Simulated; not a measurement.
# Au6Sc2, a composed functional: a self-consistent calculation at fixed positions

Program: an electronic-structure code (development build), plane waves with its own PAW datasets. The cell is a known structure type with other elements put in, at an estimated volume. It was generated, and needn't be a real material.

## Input

Lengths are in Å, energies in eV and positions fractional. Keys for the starting density, mixing and convergence are left out.

```yaml
crystal:
  lattice:
    - [5.807527, 0.0, 0.0]
    - [-2.903764, 5.02947, 0.0]
    - [0.0, 0.0, 4.342196]
  atoms:
    - { symbol: Au, position: [0.833, 0.666, 0.25] }
    - { symbol: Au, position: [0.167, 0.833, 0.75] }
    - { symbol: Au, position: [0.334, 0.167, 0.25] }
    - { symbol: Au, position: [0.167, 0.334, 0.75] }
    - { symbol: Au, position: [0.833, 0.167, 0.25] }
    - { symbol: Au, position: [0.666, 0.833, 0.75] }
    - { symbol: Sc, position: [0.3333, 0.6667, 0.25] }
    - { symbol: Sc, position: [0.6666, 0.3333, 0.75] }
kpoints:
  mp_grid: { grid: [4, 4, 4], shift: [0.0, 0.0, 0.0] }
magnetization:
  spin_polarized: false
scf:
  occupations: { method: fermi_dirac }
  lower_state_search: "off"
hamiltonian:
  pseudopotentials: { kind: paw }
  xc: { exchange: r2scan, correlation: pbesol }
basis:
  ecutwfc: 500
```

## Result

- Free energy: -83356.2721 eV per cell, -10419.5340 eV per atom (its zero depends on the PAW datasets)
- Energy extrapolated to zero smearing: -83356.2167 eV per cell
- Valence electrons: 136
- k-points at the start of the run: 21
- Spin: not polarised

Electrons near each atom are the smooth valence density's integral over a sphere (radii in Å: Au 1.40, Sc 1.40). The spheres may overlap, only waves up to 11 Å⁻¹ are summed, and the values aren't ionic charges.

| Atom | Electrons |
|---|---|
| Au 1 | 18.17 |
| Au 2 | 18.18 |
| Au 3 | 18.18 |
| Au 4 | 18.17 |
| Au 5 | 18.18 |
| Au 6 | 18.18 |
| Sc 7 | 9.78 |
| Sc 8 | 9.78 |

Long-wave Fourier components of the smooth valence density, as its integral over the cell times exp(-iG·r), in electrons:

| h k l | d, Å | Re | Im |
|---|---|---|---|
| 0 1 0 | 5.029 | 6.85 | 0.00 |
| 1 0 0 | 5.029 | 6.84 | 0.00 |
| 1 -1 0 | 5.029 | 6.84 | 0.00 |
| 0 1 1 | 3.287 | -10.4 | 0.00 |
| 0 1 -1 | 3.287 | 10.4 | 0.00 |
| 1 0 1 | 3.287 | 10.4 | 0.00 |
| 1 0 -1 | 3.287 | -10.4 | 0.00 |
| 1 -1 1 | 3.287 | -10.4 | 0.00 |
| 1 -1 -1 | 3.287 | 10.4 | 0.00 |
| 1 1 0 | 2.904 | -10.5 | 0.00 |
| 1 -2 0 | 2.904 | -10.5 | 0.00 |
| 2 -1 0 | 2.904 | -10.5 | 0.01 |
| 0 2 0 | 2.515 | -34.7 | 0.00 |
| 2 0 0 | 2.515 | -34.7 | 0.00 |

This state isn't known to be the ground state.
